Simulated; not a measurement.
# Er4In2, r2SCAN: a self-consistent calculation at fixed positions

Program: an electronic-structure code (development build), plane waves with its own PAW datasets. The cell matches entry 1524048 of the Crystallography Open Database, at 0.973 times its volume per atom.

## Input

Lengths are in Å, energies in eV and positions fractional. Keys for the starting density, mixing and convergence are left out.

```yaml
crystal:
  lattice:
    - [2.622982, 4.543134, 0.0]
    - [-2.622982, 4.543134, 0.0]
    - [0.0, 0.0, 6.519065]
  atoms:
    - { symbol: Er, position: [0.0, 0.0, 0.0] }
    - { symbol: Er, position: [0.0, 0.0, 0.5] }
    - { symbol: Er, position: [0.3333, 0.3334, 0.75] }
    - { symbol: Er, position: [0.6666, 0.6667, 0.25] }
    - { symbol: In, position: [0.3333, 0.3334, 0.25] }
    - { symbol: In, position: [0.6666, 0.6667, 0.75] }
kpoints:
  mp_grid: { grid: [4, 4, 3], shift: [0.0, 0.0, 0.0] }
magnetization:
  spin_polarized: false
scf:
  occupations: { method: cold, width: 0.0346 }
hamiltonian:
  pseudopotentials: { kind: paw }
  xc: r2scan
basis:
  ecutwfc: 500
```

## Result

- Free energy: -59612.2467 eV per cell, -9935.3744 eV per atom (its zero depends on the PAW datasets)
- Energy extrapolated to zero smearing: -59612.2478 eV per cell
- Valence electrons: 114
- k-points at the start of the run: 26 (the crystal's symmetry wasn't imposed)
- Spin: not polarised

Electrons near each atom are the smooth valence density's integral over a sphere (radii in Å: Er 1.40, In 1.40). The spheres may overlap, only waves up to 11 Å⁻¹ are summed, and the values aren't ionic charges.

| Atom | Electrons |
|---|---|
| Er 1 | 20.02 |
| Er 2 | 20.02 |
| Er 3 | 20.04 |
| Er 4 | 20.04 |
| In 5 | 11.66 |
| In 6 | 11.66 |

Long-wave Fourier components of the smooth valence density, as its integral over the cell times exp(-iG·r), in electrons:

| h k l | d, Å | Re | Im |
|---|---|---|---|
| 0 1 0 | 4.543 | 7.74 | 0.01 |
| 1 0 0 | 4.543 | 7.74 | -0.01 |
| 1 1 0 | 4.543 | 7.75 | 0.00 |
| 0 1 1 | 3.727 | 12.8 | 0.00 |
| 0 1 -1 | 3.727 | -12.8 | 0.00 |
| 1 0 1 | 3.727 | 12.8 | 0.00 |
| 1 0 -1 | 3.727 | -12.8 | 0.00 |
| 1 1 1 | 3.727 | -12.8 | 0.00 |
| 1 1 -1 | 3.727 | 12.8 | 0.00 |
| 0 0 2 | 3.260 | -16.4 | 0.00 |
| 0 1 2 | 2.648 | 46.6 | -0.01 |
| 0 1 -2 | 2.648 | 46.6 | -0.01 |
| 1 0 2 | 2.648 | 46.6 | 0.01 |
| 1 0 -2 | 2.648 | 46.6 | 0.01 |

This state isn't known to be the ground state.
